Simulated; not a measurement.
# SmPd3, PBE: a self-consistent calculation at fixed positions

Program: an electronic-structure code (development build), plane waves with its own PAW datasets. The cell matches entry 1538047 of the Crystallography Open Database, at 1.046 times its volume per atom.

## Input

Lengths are in Å, energies in eV and positions fractional. Keys for the starting density, mixing and convergence are left out.

```yaml
crystal:
  lattice:
    - [4.1680151, 0.0, 0.0]
    - [0.0, 4.1680151, 0.0]
    - [0.0, 0.0, 4.1680151]
  atoms:
    - { symbol: Sm, position: [0.0, 0.0, 0.0], spin: 5.0 }
    - { symbol: Pd, position: [0.0, 0.5, 0.5], spin: 1.0 }
    - { symbol: Pd, position: [0.5, 0.0, 0.5], spin: 1.0 }
    - { symbol: Pd, position: [0.5, 0.5, 0.0], spin: 1.0 }
kpoints:
  mp_grid: { grid: [4, 4, 4], shift: [0.5, 0.5, 0.5] }
magnetization:
  spin_polarized: true
scf:
  occupations: { method: fermi_dirac }
hamiltonian:
  pseudopotentials: { kind: paw }
  xc: pbe
basis:
  ecutwfc: 420
```

## Result

- Free energy: -29165.6013 eV per cell, -7291.4003 eV per atom (its zero depends on the PAW datasets)
- Energy extrapolated to zero smearing: -29165.4466 eV per cell
- Valence electrons: 70
- k-points at the start of the run: 32 (the crystal's symmetry wasn't imposed)
- Spin: collinear
- Total spin moment of the cell: about 5.3 μB

Electrons near each atom are the smooth valence density's integral over a sphere (radii in Å: Sm 1.40, Pd 1.40). The spheres may overlap, only waves up to 11 Å⁻¹ are summed, and the values aren't ionic charges. The spin moments are the program's own, from other spheres that don't overlap.

| Atom | Electrons | Spin moment, μB |
|---|---|---|
| Sm 1 | 13.86 | 5.30 |
| Pd 2 | 17.27 | -0.07 |
| Pd 3 | 17.27 | -0.07 |
| Pd 4 | 17.27 | -0.07 |

Long-wave Fourier components of the smooth valence density, as its integral over the cell times exp(-iG·r), in electrons:

| h k l | d, Å | Re | Im |
|---|---|---|---|
| 0 0 1 | 4.168 | -3.03 | 0.00 |
| 0 1 0 | 4.168 | -3.03 | 0.00 |
| 1 0 0 | 4.168 | -3.03 | 0.00 |
| 0 1 1 | 2.947 | -2.95 | 0.00 |
| 0 1 -1 | 2.947 | -2.95 | 0.00 |
| 1 0 1 | 2.947 | -2.95 | 0.00 |
| 1 0 -1 | 2.947 | -2.95 | 0.00 |
| 1 1 0 | 2.947 | -2.95 | 0.00 |
| 1 -1 0 | 2.947 | -2.95 | 0.00 |
| 1 1 1 | 2.406 | 35.0 | 0.00 |
| 1 1 -1 | 2.406 | 35.0 | 0.00 |
| 1 -1 1 | 2.406 | 35.0 | 0.00 |
| 1 -1 -1 | 2.406 | 35.0 | 0.00 |
| 0 0 2 | 2.084 | 29.0 | 0.00 |

This state isn't known to be the ground state. An open f shell has many self-consistent states, and a run often ends in a higher one.
